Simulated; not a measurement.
# Os4Li9, r2SCAN: a self-consistent calculation at fixed positions

Program: an electronic-structure code (development build), plane waves with its own PAW datasets. The cell is a known structure type with other elements put in, then strained and with its atoms displaced. It was generated, and needn't be a real material.

## Input

Lengths are in Å, energies in eV and positions fractional. Keys for the starting density, mixing and convergence are left out.

```yaml
crystal:
  lattice:
    - [0.001285, 4.496636, -0.006127]
    - [9.442901, -2.245619, -0.004097]
    - [1.423231, 0.007527, -5.224843]
  atoms:
    - { symbol: Os, position: [0.830661, 0.678159, 0.201386] }
    - { symbol: Os, position: [0.155478, 0.319695, 0.810744] }
    - { symbol: Os, position: [0.36315, 0.764981, 0.920383] }
    - { symbol: Os, position: [0.638916, 0.240856, 0.07685] }
    - { symbol: Li, position: [0.038008, 0.994662, 0.004805] }
    - { symbol: Li, position: [0.91868, 0.855793, 0.621635] }
    - { symbol: Li, position: [0.100939, 0.172435, 0.38875] }
    - { symbol: Li, position: [0.260203, 0.458083, 0.15226] }
    - { symbol: Li, position: [0.78467, 0.538557, 0.811589] }
    - { symbol: Li, position: [0.284643, 0.619217, 0.494543] }
    - { symbol: Li, position: [0.689772, 0.383429, 0.419644] }
    - { symbol: Li, position: [0.473638, 0.907586, 0.305013] }
    - { symbol: Li, position: [0.486802, 0.061435, 0.668711] }
kpoints:
  mp_grid: { grid: [4, 2, 4], shift: [0.5, 0.5, 0.5] }
magnetization:
  spin_polarized: false
scf:
  occupations: { method: fermi_dirac }
  lower_state_search: "off"
hamiltonian:
  pseudopotentials: { kind: paw }
  xc: r2scan
basis:
  ecutwfc: 500
```

## Result

- Free energy: -47429.2869 eV per cell, -3648.4067 eV per atom (its zero depends on the PAW datasets)
- Energy extrapolated to zero smearing: -47429.1108 eV per cell
- Valence electrons: 91
- k-points at the start of the run: 16
- Spin: not polarised

Electrons near each atom are the smooth valence density's integral over a sphere (radii in Å: Os 1.40, Li 1.40). The spheres may overlap, only waves up to 11 Å⁻¹ are summed, and the values aren't ionic charges.

| Atom | Electrons |
|---|---|
| Os 1 | 14.52 |
| Os 2 | 14.53 |
| Os 3 | 14.52 |
| Os 4 | 14.55 |
| Li 5 | 2.59 |
| Li 6 | 2.68 |
| Li 7 | 2.70 |
| Li 8 | 2.81 |
| Li 9 | 2.69 |
| Li 10 | 2.79 |
| Li 11 | 2.84 |
| Li 12 | 2.64 |
| Li 13 | 2.63 |

Long-wave Fourier components of the smooth valence density, as its integral over the cell times exp(-iG·r), in electrons:

| h k l | d, Å | Re | Im |
|---|---|---|---|
| 0 1 0 | 9.110 | -9.48 | 0.16 |
| 0 0 1 | 5.224 | 26.7 | -1.28 |
| 0 1 1 | 5.156 | 5.26 | 0.46 |
| 0 2 0 | 4.555 | -32.6 | 1.80 |
| 1 -1 0 | 4.366 | -5.52 | -0.67 |
| 1 0 0 | 4.365 | -2.59 | -0.80 |
| 0 1 -1 | 4.090 | -8.55 | -2.33 |
| 0 2 1 | 3.994 | -35.9 | 2.83 |
| 1 -2 0 | 3.614 | -7.88 | 0.01 |
| 1 1 0 | 3.614 | -5.31 | -2.26 |
| 1 0 1 | 3.464 | 14.0 | 1.02 |
| 1 -1 -1 | 3.454 | 8.68 | 1.16 |
| 1 -1 1 | 3.254 | -23.6 | -0.47 |
| 1 0 -1 | 3.246 | -24.2 | -2.01 |

This state isn't known to be the ground state.
